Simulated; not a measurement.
# Si4Ta4Ir4, PBE: a self-consistent calculation at fixed positions

Program: an electronic-structure code (development build), plane waves with its own PAW datasets. The cell is a slab in vacuum. It was generated, and needn't be a real material.

## Input

Lengths are in Å, energies in eV and positions fractional. Keys for the starting density, mixing and convergence are left out.

```yaml
crystal:
  lattice:
    - [3.769274, 0.0, 0.0]
    - [0.026217, -6.375064, 0.0]
    - [0.0, 0.0, 20.130045]
  atoms:
    - { symbol: Si, position: [0.207385, 0.740671, 0.280659] }
    - { symbol: Si, position: [0.739736, 0.772629, 0.103229] }
    - { symbol: Si, position: [0.227755, 0.240796, 0.18895] }
    - { symbol: Si, position: [0.758196, 0.264413, 0.01364] }
    - { symbol: Ta, position: [0.225618, 0.974842, 0.029855] }
    - { symbol: Ta, position: [0.740117, 0.53274, 0.20513] }
    - { symbol: Ta, position: [0.233794, 0.477505, 0.083098] }
    - { symbol: Ta, position: [0.725937, 0.035562, 0.265393] }
    - { symbol: Ir, position: [0.203995, 0.372503, 0.303134] }
    - { symbol: Ir, position: [0.724648, 0.160847, 0.12475] }
    - { symbol: Ir, position: [0.224313, 0.859477, 0.171509] }
    - { symbol: Ir, position: [0.691244, 0.669615, 0.351801] }
kpoints:
  mp_grid: { grid: [5, 3, 1], shift: [0.5, 0.5, 0.0] }
magnetization:
  spin_polarized: false
scf:
  occupations: { method: fermi_dirac }
  lower_state_search: "off"
hamiltonian:
  pseudopotentials: { kind: paw }
  xc: pbe
basis:
  ecutwfc: 420
```

## Result

- Free energy: -90012.9687 eV per cell, -7501.0807 eV per atom (its zero depends on the PAW datasets)
- Energy extrapolated to zero smearing: -90012.8387 eV per cell
- Valence electrons: 136
- k-points at the start of the run: 8
- Spin: not polarised

Electrons near each atom are the smooth valence density's integral over a sphere (radii in Å: Si 1.40, Ta 1.40, Ir 1.40). The spheres may overlap, only waves up to 11 Å⁻¹ are summed, and the values aren't ionic charges.

| Atom | Electrons |
|---|---|
| Si 1 | 4.24 |
| Si 2 | 4.09 |
| Si 3 | 4.38 |
| Si 4 | 3.59 |
| Ta 5 | 11.02 |
| Ta 6 | 11.24 |
| Ta 7 | 11.16 |
| Ta 8 | 11.04 |
| Ir 9 | 15.96 |
| Ir 10 | 16.49 |
| Ir 11 | 16.45 |
| Ir 12 | 15.86 |

Long-wave Fourier components of the smooth valence density, as its integral over the cell times exp(-iG·r), in electrons:

| h k l | d, Å | Re | Im |
|---|---|---|---|
| 0 0 1 | 20.130 | 37.9 | -99.8 |
| 0 0 2 | 10.065 | -32.3 | -28.4 |
| 0 0 3 | 6.710 | 6.26 | -5.30 |
| 0 1 0 | 6.375 | -0.26 | 1.05 |
| 0 1 1 | 6.078 | 17.4 | -4.35 |
| 0 1 -1 | 6.078 | 12.4 | -13.3 |
| 0 1 2 | 5.386 | -0.61 | -19.0 |
| 0 1 -2 | 5.386 | 16.0 | 12.9 |
| 0 0 4 | 5.032 | -9.79 | -20.2 |
| 0 1 3 | 4.622 | -9.66 | -0.42 |
| 0 1 -3 | 4.622 | -11.5 | 0.65 |
| 0 0 5 | 4.026 | -10.7 | 10.6 |
| 0 1 4 | 3.950 | -2.86 | 3.82 |
| 0 1 -4 | 3.950 | 17.3 | -15.7 |

This state isn't known to be the ground state.
